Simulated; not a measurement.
# CsFe2Cu2, PBE: a self-consistent calculation at fixed positions

Program: an electronic-structure code (development build), plane waves with its own PAW datasets. The cell is a known structure type with other elements put in, then strained and with its atoms displaced. It was generated, and needn't be a real material.

## Input

Lengths are in Å, energies in eV and positions fractional. Keys for the starting density, mixing and convergence are left out.

```yaml
crystal:
  lattice:
    - [0.037703, 3.703672, 0.130153]
    - [3.862476, 0.037703, -0.035044]
    - [2.013913, 1.633648, -6.530074]
  atoms:
    - { symbol: Cs, position: [0.958409, 0.939516, 0.979712] }
    - { symbol: Fe, position: [0.780019, 0.265355, 0.504106] }
    - { symbol: Fe, position: [0.300353, 0.776523, 0.514695] }
    - { symbol: Cu, position: [0.333526, 0.298933, 0.301371] }
    - { symbol: Cu, position: [0.638036, 0.573768, 0.750143] }
kpoints:
  mp_grid: { grid: [5, 5, 3], shift: [0.0, 0.0, 0.0] }
magnetization:
  spin_polarized: false
scf:
  occupations: { method: fermi_dirac }
  lower_state_search: "off"
hamiltonian:
  pseudopotentials: { kind: paw }
  xc: pbe
basis:
  ecutwfc: 420
```

## Result

- Free energy: -27875.7777 eV per cell, -5575.1555 eV per atom (its zero depends on the PAW datasets)
- Energy extrapolated to zero smearing: -27875.5984 eV per cell
- Valence electrons: 79
- k-points at the start of the run: 38
- Spin: not polarised

Electrons near each atom are the smooth valence density's integral over a sphere (radii in Å: Cs 1.40, Fe 1.40, Cu 1.40). The spheres may overlap, only waves up to 11 Å⁻¹ are summed, and the values aren't ionic charges.

| Atom | Electrons |
|---|---|
| Cs 1 | 6.72 |
| Fe 2 | 15.66 |
| Fe 3 | 15.80 |
| Cu 4 | 18.84 |
| Cu 5 | 18.69 |

Long-wave Fourier components of the smooth valence density, as its integral over the cell times exp(-iG·r), in electrons:

| h k l | d, Å | Re | Im |
|---|---|---|---|
| 0 0 1 | 6.564 | -28.3 | 3.55 |
| 0 1 1 | 3.724 | -17.8 | -2.46 |
| 0 1 0 | 3.685 | -14.0 | -6.55 |
| 1 0 0 | 3.626 | -15.6 | -0.16 |
| 1 0 1 | 3.493 | -16.1 | 2.27 |
| 0 0 2 | 3.282 | -0.17 | 7.18 |
| 1 0 -1 | 2.929 | 28.5 | 6.72 |
| 0 1 2 | 2.924 | 29.0 | 2.94 |
| 0 1 -1 | 2.867 | 23.1 | 13.7 |
| 1 0 2 | 2.729 | 21.2 | -3.05 |
| 1 1 1 | 2.698 | 8.54 | 19.6 |
| 1 -1 0 | 2.643 | 7.16 | -6.04 |
| 1 1 0 | 2.530 | 14.5 | -9.58 |
| 1 -1 -1 | 2.508 | 15.5 | -0.73 |

This state isn't known to be the ground state.
